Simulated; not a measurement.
# F6Li2IrI2ClH2, r2SCAN: a self-consistent calculation at fixed positions

Program: an electronic-structure code (development build), plane waves with its own PAW datasets. The cell is a stack of two films. It was generated, and needn't be a real material.

## Input

Lengths are in Å, energies in eV and positions fractional. Keys for the starting density, mixing and convergence are left out.

```yaml
crystal:
  lattice:
    - [4.745469, 0.01293, -0.015132]
    - [-2.156215, 4.284017, 0.037883]
    - [-0.035231, 0.081193, 11.494994]
  atoms:
    - { symbol: F, position: [0.775561, 0.551016, 0.276165] }
    - { symbol: F, position: [0.75412, 0.058268, 0.279081] }
    - { symbol: F, position: [0.294987, 0.545989, 0.273895] }
    - { symbol: F, position: [0.478672, 0.887752, 0.098992] }
    - { symbol: F, position: [0.926843, 0.884202, 0.11361] }
    - { symbol: F, position: [0.450543, 0.405417, 0.109789] }
    - { symbol: Li, position: [0.912328, 0.380246, 0.080764] }
    - { symbol: Li, position: [0.259943, 0.025818, 0.301623] }
    - { symbol: Ir, position: [0.593181, 0.707837, 0.193985] }
    - { symbol: I, position: [0.454969, 0.878837, 0.845832] }
    - { symbol: I, position: [0.468278, 0.878922, 0.530298] }
    - { symbol: Cl, position: [0.206558, 0.637069, 0.685227] }
    - { symbol: H, position: [0.979001, 0.633836, 0.69775] }
    - { symbol: H, position: [0.218579, 0.376543, 0.695016] }
kpoints:
  mp_grid: { grid: [4, 4, 2], shift: [0.5, 0.5, 0.0] }
magnetization:
  spin_polarized: false
scf:
  occupations: { method: fermi_dirac, width: 0.1113 }
  lower_state_search: "off"
hamiltonian:
  pseudopotentials: { kind: paw }
  xc: r2scan
basis:
  ecutwfc: 500
```

## Result

- Free energy: -33367.7529 eV per cell, -2383.4109 eV per atom (its zero depends on the PAW datasets)
- Energy extrapolated to zero smearing: -33367.5762 eV per cell
- Valence electrons: 108
- k-points at the start of the run: 16
- Spin: not polarised

Electrons near each atom are the smooth valence density's integral over a sphere (radii in Å: F 0.96, Li 1.40, Ir 1.40, I 1.40, Cl 1.28, H 0.66). The spheres may overlap, only waves up to 11 Å⁻¹ are summed, and the values aren't ionic charges.

| Atom | Electrons |
|---|---|
| F 1 | 7.05 |
| F 2 | 6.88 |
| F 3 | 7.21 |
| F 4 | 7.12 |
| F 5 | 7.01 |
| F 6 | 7.10 |
| Li 7 | 2.33 |
| Li 8 | 2.38 |
| Ir 9 | 21.64 |
| I 10 | 15.31 |
| I 11 | 15.35 |
| Cl 12 | 7.31 |
| H 13 | 1.08 |
| H 14 | 0.77 |

Long-wave Fourier components of the smooth valence density, as its integral over the cell times exp(-iG·r), in electrons:

| h k l | d, Å | Re | Im |
|---|---|---|---|
| 0 0 1 | 11.494 | 9.85 | -28.2 |
| 0 0 2 | 5.747 | -22.5 | -19.3 |
| 0 1 0 | 4.290 | 10.2 | 37.9 |
| 1 0 0 | 4.245 | -38.6 | 1.20 |
| 1 -1 0 | 4.058 | -13.2 | 26.7 |
| 0 1 1 | 4.038 | 1.28 | 12.3 |
| 0 1 -1 | 4.000 | -3.40 | -9.21 |
| 1 0 1 | 3.983 | 16.3 | 7.54 |
| 1 0 -1 | 3.981 | -21.8 | 2.23 |
| 1 -1 -1 | 3.842 | 8.48 | 24.4 |
| 0 0 3 | 3.831 | -24.6 | 11.9 |
| 1 -1 1 | 3.811 | 15.5 | -26.6 |
| 0 1 2 | 3.461 | 21.2 | -0.52 |
| 1 0 2 | 3.416 | 1.20 | -3.55 |

This state isn't known to be the ground state.
